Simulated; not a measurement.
# Sb3CuHf2, a composed functional: a self-consistent calculation at fixed positions

Program: an electronic-structure code (development build), plane waves with its own PAW datasets. The cell matches entry 1526691 of the Crystallography Open Database, at 0.984 times its volume per atom.

## Input

Lengths are in Å, energies in eV and positions fractional. Keys for the starting density, mixing and convergence are left out.

```yaml
crystal:
  lattice:
    - [3.900352, 0.0, 0.0]
    - [0.0, 3.900352, 0.0]
    - [0.0, 0.0, 8.548133]
  atoms:
    - { symbol: Sb, position: [0.5, 0.5, 0.0] }
    - { symbol: Cu, position: [0.0, 0.0, 0.0] }
    - { symbol: Hf, position: [0.0, 0.5, 0.734] }
    - { symbol: Hf, position: [0.5, 0.0, 0.266] }
    - { symbol: Sb, position: [0.0, 0.5, 0.382] }
    - { symbol: Sb, position: [0.5, 0.0, 0.618] }
kpoints:
  mp_grid: { grid: [5, 5, 2], shift: [0.5, 0.5, 0.0] }
magnetization:
  spin_polarized: false
scf:
  occupations: { method: fermi_dirac, width: 0.0439 }
  lower_state_search: "off"
hamiltonian:
  pseudopotentials: { kind: paw }
  xc:
    exchange: { pbe: { weight: 1.0, kappa: 1.143, mu: 0.1566 } }
    correlation: pbesol
basis:
  ecutwfc: 420
```

## Result

- Free energy: -57231.9323 eV per cell, -9538.6554 eV per atom (its zero depends on the PAW datasets)
- Energy extrapolated to zero smearing: -57231.9228 eV per cell
- Valence electrons: 116
- k-points at the start of the run: 12
- Spin: not polarised

Electrons near each atom are the smooth valence density's integral over a sphere (radii in Å: Sb 1.40, Cu 1.40, Hf 1.40). The spheres may overlap, only waves up to 11 Å⁻¹ are summed, and the values aren't ionic charges.

| Atom | Electrons |
|---|---|
| Sb 1 | 13.25 |
| Cu 2 | 18.52 |
| Hf 3 | 23.96 |
| Hf 4 | 23.96 |
| Sb 5 | 13.29 |
| Sb 6 | 13.29 |

Long-wave Fourier components of the smooth valence density, as its integral over the cell times exp(-iG·r), in electrons:

| h k l | d, Å | Re | Im |
|---|---|---|---|
| 0 0 1 | 8.548 | 6.78 | 0.00 |
| 0 0 2 | 4.274 | -11.2 | 0.00 |
| 0 1 0 | 3.900 | 5.33 | 0.00 |
| 1 0 0 | 3.900 | 5.33 | 0.00 |
| 0 1 1 | 3.548 | 5.49 | -24.4 |
| 0 1 -1 | 3.548 | 5.49 | 24.4 |
| 1 0 1 | 3.548 | 5.49 | 24.4 |
| 1 0 -1 | 3.548 | 5.49 | -24.4 |
| 0 1 2 | 2.881 | 5.72 | -10.4 |
| 0 1 -2 | 2.881 | 5.72 | 10.4 |
| 1 0 2 | 2.881 | 5.72 | 10.4 |
| 1 0 -2 | 2.881 | 5.72 | -10.4 |
| 0 0 3 | 2.849 | 43.1 | 0.00 |
| 1 1 0 | 2.758 | -26.9 | 0.00 |

This state isn't known to be the ground state.
